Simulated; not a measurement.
# Ti2Cd, PBE: a self-consistent calculation at fixed positions

Program: an electronic-structure code (development build), plane waves with its own PAW datasets. The cell matches entry 1525205 of the Crystallography Open Database, at 1.020 times its volume per atom.

## Input

Lengths are in Å, energies in eV and positions fractional. Keys for the starting density, mixing and convergence are left out.

```yaml
crystal:
  lattice:
    - [0.0, 2.884456, 0.0]
    - [2.884456, 0.0, 0.0]
    - [1.442228, 1.442228, -6.755566]
  atoms:
    - { symbol: Ti, position: [0.324, 0.324, 0.352] }
    - { symbol: Ti, position: [0.676, 0.676, 0.648] }
    - { symbol: Cd, position: [0.0, 0.0, 0.0] }
kpoints:
  mp_grid: { grid: [6, 6, 3], shift: [0.0, 0.0, 0.5] }
magnetization:
  spin_polarized: false
scf:
  occupations: { method: fermi_dirac }
  lower_state_search: "off"
hamiltonian:
  pseudopotentials: { kind: paw }
  xc: pbe
basis:
  ecutwfc: 420
```

## Result

- Free energy: -13254.0490 eV per cell, -4418.0163 eV per atom (its zero depends on the PAW datasets)
- Energy extrapolated to zero smearing: -13254.0116 eV per cell
- Valence electrons: 44
- k-points at the start of the run: 34
- Spin: not polarised

Electrons near each atom are the smooth valence density's integral over a sphere (radii in Å: Ti 1.40, Cd 1.40). The spheres may overlap, only waves up to 11 Å⁻¹ are summed, and the values aren't ionic charges.

| Atom | Electrons |
|---|---|
| Ti 1 | 10.85 |
| Ti 2 | 10.85 |
| Cd 3 | 18.88 |

Long-wave Fourier components of the smooth valence density, as its integral over the cell times exp(-iG·r), in electrons:

| h k l | d, Å | Re | Im |
|---|---|---|---|
| 0 0 1 | 6.756 | 5.45 | 0.00 |
| 0 0 2 | 3.378 | 10.1 | 0.00 |
| 0 1 0 | 2.821 | 6.74 | 0.00 |
| 0 1 1 | 2.821 | 6.74 | 0.00 |
| 1 0 0 | 2.821 | 6.74 | 0.00 |
| 1 0 1 | 2.821 | 6.74 | 0.00 |
| 0 1 2 | 2.429 | 23.1 | 0.00 |
| 0 1 -1 | 2.429 | 23.1 | 0.00 |
| 1 0 2 | 2.429 | 23.1 | 0.00 |
| 1 0 -1 | 2.429 | 23.1 | 0.00 |
| 0 0 3 | 2.252 | 20.8 | 0.00 |
| 1 1 1 | 2.040 | 19.3 | 0.00 |
| 1 -1 0 | 2.040 | 19.3 | 0.00 |
| 0 1 3 | 1.972 | 2.12 | 0.00 |

This state isn't known to be the ground state.
